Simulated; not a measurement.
# Sb2Te2Br2, a composed functional: a self-consistent calculation at fixed positions

Program: an electronic-structure code (development build), plane waves with its own PAW datasets. The cell is a known structure type with other elements put in, then strained and with its atoms displaced. It was generated, and needn't be a real material.

## Input

Lengths are in Å, energies in eV and positions fractional. Keys for the starting density, mixing and convergence are left out.

```yaml
crystal:
  lattice:
    - [7.566064, 0.124024, -0.10252]
    - [0.453394, 6.083753, 3.909926]
    - [-1.247432, -0.946243, 3.767796]
  atoms:
    - { symbol: Sb, position: [0.756806, 0.531614, 0.585499] }
    - { symbol: Sb, position: [0.246116, 0.496203, 0.374389] }
    - { symbol: Te, position: [0.098389, 0.251793, 0.954148] }
    - { symbol: Te, position: [0.930736, 0.744847, 0.123435] }
    - { symbol: Br, position: [0.650854, 0.183851, 0.238041] }
    - { symbol: Br, position: [0.364984, 0.806978, 0.7866] }
kpoints:
  mp_grid: { grid: [3, 3, 5], shift: [0.0, 0.5, 0.5] }
magnetization:
  spin_polarized: false
scf:
  occupations: { method: gaussian, width: 0.0221 }
  lower_state_search: "off"
hamiltonian:
  pseudopotentials: { kind: paw }
  xc:
    exchange: { pbe: { weight: 1.0, kappa: 0.674, mu: 0.1385 } }
    correlation: lyp
basis:
  ecutwfc: 420
```

## Result

- Free energy: -32090.5156 eV per cell, -5348.4193 eV per atom (its zero depends on the PAW datasets)
- Energy extrapolated to zero smearing: -32090.5156 eV per cell
- Valence electrons: 76
- k-points at the start of the run: 23
- Spin: not polarised

Electrons near each atom are the smooth valence density's integral over a sphere (radii in Å: Sb 1.40, Te 1.40, Br 1.40). The spheres may overlap, only waves up to 11 Å⁻¹ are summed, and the values aren't ionic charges.

| Atom | Electrons |
|---|---|
| Sb 1 | 12.91 |
| Sb 2 | 13.01 |
| Te 3 | 14.06 |
| Te 4 | 14.17 |
| Br 5 | 5.95 |
| Br 6 | 5.97 |

Long-wave Fourier components of the smooth valence density, as its integral over the cell times exp(-iG·r), in electrons:

| h k l | d, Å | Re | Im |
|---|---|---|---|
| 1 0 0 | 7.052 | 17.8 | -1.88 |
| 0 1 0 | 6.837 | -22.1 | 2.33 |
| 1 1 0 | 5.410 | -11.9 | 1.39 |
| 1 -1 0 | 4.525 | 4.34 | -0.31 |
| 1 0 -1 | 3.855 | 16.0 | -0.15 |
| 1 -1 -1 | 3.779 | 6.05 | 3.32 |
| 0 1 1 | 3.771 | 18.4 | -1.60 |
| 0 0 1 | 3.654 | 3.50 | -6.59 |
| 2 0 0 | 3.526 | -11.0 | -1.35 |
| 0 2 0 | 3.419 | -7.13 | -4.03 |
| 2 1 0 | 3.387 | -6.04 | 1.61 |
| 1 2 0 | 3.315 | -5.42 | 0.35 |
| 2 0 -1 | 3.164 | 20.6 | -2.28 |
| 1 1 -1 | 3.052 | -29.9 | -1.04 |

This state isn't known to be the ground state.
